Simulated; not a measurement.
# U2S2, a composed functional +U: a self-consistent calculation at fixed positions

Program: an electronic-structure code (development build), plane waves with its own PAW datasets. The cell is a known structure type with other elements put in, at an estimated volume. It was generated, and needn't be a real material.

## Input

Lengths are in Å, energies in eV and positions fractional. Keys for the starting density, mixing and convergence are left out.

```yaml
crystal:
  lattice:
    - [0.0, 5.566478, 5.566478]
    - [2.783239, 0.0, 2.783239]
    - [2.783239, 2.783239, 0.0]
  atoms:
    - { symbol: U, position: [0.0, 0.0, 0.0], spin: 2.0 }
    - { symbol: U, position: [0.5, 0.0, 0.0], spin: -2.0 }
    - { symbol: S, position: [0.25, 0.5, 0.5] }
    - { symbol: S, position: [0.75, 0.5, 0.5] }
kpoints:
  mp_grid: { grid: [3, 6, 6], shift: [0.0, 0.0, 0.0] }
magnetization:
  spin_polarized: true
scf:
  occupations: { method: fermi_dirac, width: 0.1349 }
hamiltonian:
  pseudopotentials: { kind: paw }
  xc: { exchange: { rpw86: 0.33, pbe: 0.67 }, correlation: lda }
  hubbard:
    projectors: all-electron-ortho-atomic
    sites: [{ species: U, l: f, u_eff: 6.27 }]
basis:
  ecutwfc: 420
```

## Result

- Free energy: -30312.8336 eV per cell, -7578.2084 eV per atom (its zero depends on the PAW datasets)
- Energy extrapolated to zero smearing: -30312.7994 eV per cell
- Valence electrons: 40
- k-points at the start of the run: 56 (the crystal's symmetry wasn't imposed)
- Spin: collinear
- Total spin moment of the cell: about 0.0 μB

Electrons near each atom are the smooth valence density's integral over a sphere (radii in Å: U 1.40, S 1.32). The spheres may overlap, only waves up to 11 Å⁻¹ are summed, and the values aren't ionic charges. The spin moments are the program's own, from other spheres that don't overlap.

| Atom | Electrons | Spin moment, μB |
|---|---|---|
| U 1 | 11.11 | 2.69 |
| U 2 | 11.11 | -2.69 |
| S 3 | 5.75 | 0.00 |
| S 4 | 5.75 | 0.00 |

Long-wave Fourier components of the smooth valence density, as the integral over the cell of the density times exp(-iG·r), in electrons:

| h k l | d, Å | Re | Im |
|---|---|---|---|
| 0 0 1 | 3.214 | 6.45 | 0.00 |
| 0 1 0 | 3.214 | 6.45 | 0.00 |
| 2 0 0 | 3.214 | 6.42 | 0.00 |
| 2 1 1 | 3.214 | 6.45 | 0.00 |
| 0 1 1 | 2.783 | 14.8 | 0.00 |
| 2 0 1 | 2.783 | 14.8 | 0.00 |
| 2 1 0 | 2.783 | 14.8 | 0.00 |
| 0 1 -1 | 1.968 | 5.67 | 0.00 |
| 2 0 -1 | 1.968 | 5.66 | 0.00 |
| 2 1 2 | 1.968 | 5.67 | 0.00 |
| 2 -1 0 | 1.968 | 5.66 | 0.00 |
| 2 2 1 | 1.968 | 5.67 | 0.00 |
| 4 1 1 | 1.968 | 5.66 | 0.00 |
| 0 1 2 | 1.678 | 1.59 | 0.00 |

This state isn't known to be the ground state. An open f shell has many self-consistent states, and a run often ends in a higher one.
